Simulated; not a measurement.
# Li5O6Re, PBE: a self-consistent calculation at fixed positions

Program: an electronic-structure code (development build), plane waves with its own PAW datasets. The cell is a slab in vacuum. It was generated, and needn't be a real material.

## Input

Lengths are in Å, energies in eV and positions fractional. Keys for the starting density, mixing and convergence are left out.

```yaml
crystal:
  lattice:
    - [4.998836, 0.0, 0.0]
    - [0.871172, 4.940575, 0.0]
    - [0.0, 0.0, 14.381115]
  atoms:
    - { symbol: Li, position: [0.227749, 0.655634, 0.217302] }
    - { symbol: Li, position: [0.035401, 0.702559, 0.038833] }
    - { symbol: Li, position: [0.649262, 0.926467, 0.172445] }
    - { symbol: Li, position: [0.570711, 0.449653, 0.071247] }
    - { symbol: O, position: [0.337795, 0.885814, 0.10629] }
    - { symbol: O, position: [0.992188, 0.091478, 0.245218] }
    - { symbol: O, position: [0.904725, 0.553698, 0.144353] }
    - { symbol: O, position: [0.289744, 0.364031, 0.009207] }
    - { symbol: O, position: [0.876736, 0.089103, 0.068527] }
    - { symbol: O, position: [0.442578, 0.306176, 0.192297] }
    - { symbol: Li, position: [0.747538, 0.428528, 0.268516] }
    - { symbol: Re, position: [0.116981, 0.193833, 0.133276] }
kpoints:
  mp_grid: { grid: [4, 4, 1], shift: [0.0, 0.0, 0.0] }
magnetization:
  spin_polarized: false
scf:
  occupations: { method: fermi_dirac }
  lower_state_search: "off"
hamiltonian:
  pseudopotentials: { kind: paw }
  xc: pbe
basis:
  ecutwfc: 420
```

## Result

- Free energy: -15300.5282 eV per cell, -1275.0440 eV per atom (its zero depends on the PAW datasets)
- Energy extrapolated to zero smearing: -15300.5266 eV per cell
- Valence electrons: 66
- k-points at the start of the run: 10
- Spin: not polarised

Electrons near each atom are the smooth valence density's integral over a sphere (radii in Å: Li 1.40, O 0.95, Re 1.40). The spheres may overlap, only waves up to 11 Å⁻¹ are summed, and the values aren't ionic charges.

| Atom | Electrons |
|---|---|
| Li 1 | 3.26 |
| Li 2 | 3.56 |
| Li 3 | 3.51 |
| Li 4 | 3.68 |
| O 5 | 5.82 |
| O 6 | 5.74 |
| O 7 | 5.77 |
| O 8 | 5.56 |
| O 9 | 5.90 |
| O 10 | 5.72 |
| Li 11 | 3.09 |
| Re 12 | 15.37 |

Long-wave Fourier components of the smooth valence density, as the integral over the cell of the density times exp(-iG·r), in electrons:

| h k l | d, Å | Re | Im |
|---|---|---|---|
| 0 0 1 | 14.381 | 38.9 | -43.5 |
| 0 0 2 | 7.191 | -4.43 | -39.5 |
| 0 1 0 | 4.941 | 2.46 | -17.4 |
| 1 0 0 | 4.923 | 12.0 | -10.3 |
| 0 0 3 | 4.794 | -15.6 | -11.4 |
| 0 1 1 | 4.673 | -10.6 | -12.7 |
| 0 1 -1 | 4.673 | 12.2 | -5.96 |
| 1 0 1 | 4.658 | 1.84 | -17.6 |
| 1 0 -1 | 4.658 | 10.4 | 0.01 |
| 0 1 2 | 4.072 | -9.97 | -1.56 |
| 0 1 -2 | 4.072 | 6.26 | 6.33 |
| 1 0 2 | 4.062 | -8.43 | -10.9 |
| 1 0 -2 | 4.062 | 4.71 | 3.57 |
| 1 1 0 | 3.836 | 1.22 | -4.96 |

This state isn't known to be the ground state.
